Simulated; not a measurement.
# YRu2O4, HSE06: a self-consistent calculation at fixed positions

Program: an electronic-structure code (development build), plane waves with its own PAW datasets. The cell is a known structure type with other elements put in, then strained and with its atoms displaced. It was generated, and needn't be a real material.

## Input

Lengths are in Å, energies in eV and positions fractional. Keys for the starting density, mixing and convergence are left out.

```yaml
crystal:
  lattice:
    - [3.519961, 0.000368, 0.003209]
    - [-1.759662, 3.054342, -0.003454]
    - [0.007648, -2.041576, 8.589645]
  atoms:
    - { symbol: "Y", position: [0.001454, 0.998505, 0.003494] }
    - { symbol: Ru, position: [0.226031, 0.432034, 0.643206] }
    - { symbol: Ru, position: [0.779929, 0.566348, 0.350456] }
    - { symbol: O, position: [0.10115, 0.253937, 0.382296] }
    - { symbol: O, position: [0.880212, 0.741115, 0.612903] }
    - { symbol: O, position: [0.286403, 0.579195, 0.872046] }
    - { symbol: O, position: [0.702259, 0.412816, 0.127877] }
kpoints:
  mp_grid: { grid: [4, 4, 1], shift: [0, 0, 0] }
magnetization:
  spin_polarized: false
scf:
  occupations: { method: gaussian, width: 0.0836 }
hamiltonian:
  pseudopotentials: { kind: paw }
  xc: hse06
basis:
  ecutwfc: 420
```

## Result

The hybrid ran on the mesh above. Its free energy and density were then corrected to a 6×6×2 mesh, by adding the change that a PBE run showed between the two meshes.

- Free energy: -17879.9626 eV per cell, -2554.2804 eV per atom (its zero depends on the PAW datasets)
- Valence electrons: 67
- k-points at the start of the run: 10
- Spin: not polarised

Electrons near each atom are the smooth valence density's integral over a sphere (radii in Å: Y 1.40, Ru 1.40, O 0.95). The spheres may overlap, only waves up to 11 Å⁻¹ are summed, and the values aren't ionic charges.

| Atom | Electrons |
|---|---|
| Y 1 | 8.93 |
| Ru 2 | 15.27 |
| Ru 3 | 15.38 |
| O 4 | 5.71 |
| O 5 | 5.71 |
| O 6 | 5.79 |
| O 7 | 5.83 |

Long-wave Fourier components of the smooth valence density, as its integral over the cell times exp(-iG·r), in electrons:

| h k l | d, Å | Re | Im |
|---|---|---|---|
| 0 0 1 | 8.588 | -8.87 | -0.69 |
| 0 0 2 | 4.294 | 1.71 | -0.51 |
| 0 1 -1 | 3.034 | 13.7 | 0.03 |
| 1 0 0 | 3.029 | 13.0 | 0.21 |
| 1 -1 0 | 3.028 | 13.2 | -0.02 |
| 0 1 0 | 2.971 | -20.4 | -0.24 |
| 1 -1 1 | 2.969 | -19.7 | -0.18 |
| 1 0 -1 | 2.967 | -21.0 | 0.39 |
| 0 0 3 | 2.863 | 20.2 | 0.89 |
| 0 1 -2 | 2.761 | 12.3 | 0.10 |
| 1 0 1 | 2.758 | 12.9 | -0.61 |
| 1 -1 -1 | 2.754 | 12.0 | -0.65 |
| 1 -1 2 | 2.627 | 5.42 | -0.55 |
| 0 1 1 | 2.626 | 6.17 | -0.04 |

This state isn't known to be the ground state.
